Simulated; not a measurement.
# Rb2F6V, a composed functional: a self-consistent calculation at fixed positions

Program: an electronic-structure code (development build), plane waves with its own PAW datasets. The cell is a known structure type with other elements put in, then strained and with its atoms displaced. It was generated, and needn't be a real material.

## Input

Lengths are in Å, energies in eV and positions fractional. Keys for the starting density, mixing and convergence are left out.

```yaml
crystal:
  lattice:
    - [0.000459, 4.319811, 4.364772]
    - [4.342256, -0.011296, 4.376527]
    - [4.318096, 4.307406, 0.012864]
  atoms:
    - { symbol: Rb, position: [0.268258, 0.249575, 0.240983] }
    - { symbol: Rb, position: [0.765995, 0.731197, 0.772912] }
    - { symbol: F, position: [0.774894, 0.213633, 0.252252] }
    - { symbol: F, position: [0.213888, 0.750518, 0.305202] }
    - { symbol: F, position: [0.212259, 0.749922, 0.759646] }
    - { symbol: F, position: [0.769104, 0.197356, 0.781339] }
    - { symbol: F, position: [0.220892, 0.248155, 0.769415] }
    - { symbol: F, position: [0.75976, 0.761855, 0.252848] }
    - { symbol: V, position: [0.013916, 0.983549, 0.022281] }
kpoints:
  mp_grid: { grid: [4, 4, 4], shift: [0.0, 0.0, 0.5] }
magnetization:
  spin_polarized: false
scf:
  occupations: { method: methfessel_paxton, width: 0.0544 }
  lower_state_search: "off"
hamiltonian:
  pseudopotentials: { kind: paw }
  xc: { exchange: { rpbe: 0.37, b88: 0.63 }, correlation: pbe }
basis:
  ecutwfc: 420
```

## Result

- Free energy: -14340.6485 eV per cell, -1593.4054 eV per atom (its zero depends on the PAW datasets)
- Energy extrapolated to zero smearing: -14340.6452 eV per cell
- Valence electrons: 73
- k-points at the start of the run: 32
- Spin: not polarised

Electrons near each atom are the smooth valence density's integral over a sphere (radii in Å: Rb 1.40, F 0.96, V 1.40). The spheres may overlap, only waves up to 11 Å⁻¹ are summed, and the values aren't ionic charges.

| Atom | Electrons |
|---|---|
| Rb 1 | 7.46 |
| Rb 2 | 7.47 |
| F 3 | 6.64 |
| F 4 | 6.62 |
| F 5 | 6.62 |
| F 6 | 6.62 |
| F 7 | 6.62 |
| F 8 | 6.63 |
| V 9 | 11.94 |

Long-wave Fourier components of the smooth valence density, as its integral over the cell times exp(-iG·r), in electrons:

| h k l | d, Å | Re | Im |
|---|---|---|---|
| 0 1 0 | 5.027 | 13.7 | 1.56 |
| 1 1 1 | 5.009 | 9.62 | -1.26 |
| 1 0 0 | 5.009 | 16.6 | -0.54 |
| 0 0 1 | 4.990 | 11.6 | -1.26 |
| 1 1 0 | 4.364 | 10.3 | 5.05 |
| 0 1 1 | 4.330 | 10.3 | -4.14 |
| 1 0 1 | 4.319 | 10.7 | 2.23 |
| 1 2 1 | 3.083 | 5.86 | -1.03 |
| 2 1 1 | 3.070 | 5.27 | -1.92 |
| 0 1 -1 | 3.070 | 6.29 | -0.56 |
| 1 -1 0 | 3.066 | 6.65 | -0.02 |
| 1 0 -1 | 3.065 | 5.32 | 1.09 |
| 1 1 2 | 3.050 | 5.82 | -1.86 |
| 1 2 0 | 2.632 | 7.85 | 1.60 |

This state isn't known to be the ground state.
